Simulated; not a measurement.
# Ir4B4Y2, a composed functional: a self-consistent calculation at fixed positions

Program: an electronic-structure code (development build), plane waves with its own PAW datasets. The cell is strained, with displaced atoms. It was generated, and needn't be a real material.

## Input

Lengths are in Å, energies in eV and positions fractional. Keys for the starting density, mixing and convergence are left out.

```yaml
crystal:
  lattice:
    - [-0.095581, 4.568237, 2.956963]
    - [0.109603, -4.481062, 2.816795]
    - [5.079296, -0.163764, -2.873674]
  atoms:
    - { symbol: Ir, position: [0.766269, 0.515136, 0.988969] }
    - { symbol: Ir, position: [0.995891, 0.722904, 0.503291] }
    - { symbol: Ir, position: [0.275339, 0.578143, 0.029078] }
    - { symbol: Ir, position: [0.967796, 0.251923, 0.472922] }
    - { symbol: B, position: [0.766467, 0.846245, 0.328259] }
    - { symbol: B, position: [0.069379, 0.469973, 0.269512] }
    - { symbol: B, position: [0.300597, 0.190324, 0.790609] }
    - { symbol: B, position: [0.984657, 0.571599, 0.758372] }
    - { symbol: "Y", position: [0.345103, 0.118954, 0.271322] }
    - { symbol: "Y", position: [0.630704, 0.882718, 0.761506] }
kpoints:
  mp_grid: { grid: [4, 4, 4], shift: [0.5, 0.0, 0.5] }
magnetization:
  spin_polarized: false
scf:
  occupations: { method: fermi_dirac }
  lower_state_search: "off"
hamiltonian:
  pseudopotentials: { kind: paw }
  xc: { exchange: { rpbe: 0.63, slater: 0.37 }, correlation: lda }
basis:
  ecutwfc: 420
```

## Result

- Free energy: -55911.2757 eV per cell, -5591.1276 eV per atom (its zero depends on the PAW datasets)
- Energy extrapolated to zero smearing: -55911.2046 eV per cell
- Valence electrons: 102
- k-points at the start of the run: 32
- Spin: not polarised

Electrons near each atom are the smooth valence density's integral over a sphere (radii in Å: Ir 1.40, B 1.15, Y 1.40). The spheres may overlap, only waves up to 11 Å⁻¹ are summed, and the values aren't ionic charges.

| Atom | Electrons |
|---|---|
| Ir 1 | 16.63 |
| Ir 2 | 17.30 |
| Ir 3 | 16.70 |
| Ir 4 | 17.11 |
| B 5 | 4.16 |
| B 6 | 3.90 |
| B 7 | 2.96 |
| B 8 | 4.23 |
| Y 9 | 9.05 |
| Y 10 | 8.98 |

Long-wave Fourier components of the smooth valence density, as its integral over the cell times exp(-iG·r), in electrons:

| h k l | d, Å | Re | Im |
|---|---|---|---|
| 0 0 1 | 5.082 | -1.19 | -3.42 |
| 1 -1 0 | 4.519 | -8.24 | -1.01 |
| 1 0 -1 | 4.474 | -15.1 | 0.18 |
| 1 0 0 | 4.404 | 19.5 | 1.82 |
| 0 1 0 | 4.389 | -18.0 | 7.50 |
| 0 1 -1 | 4.290 | -13.1 | 6.08 |
| 1 -1 -1 | 3.458 | 3.27 | 0.02 |
| 1 -1 1 | 3.302 | -3.41 | -0.15 |
| 1 1 -1 | 2.886 | 5.03 | -0.26 |
| 1 0 -2 | 2.820 | 26.5 | 1.18 |
| 0 1 1 | 2.807 | -22.4 | 5.85 |
| 1 0 1 | 2.767 | -26.6 | -3.92 |
| 0 1 -2 | 2.730 | -28.2 | 1.89 |
| 2 -1 -1 | 2.640 | 11.8 | 0.56 |

This state isn't known to be the ground state.
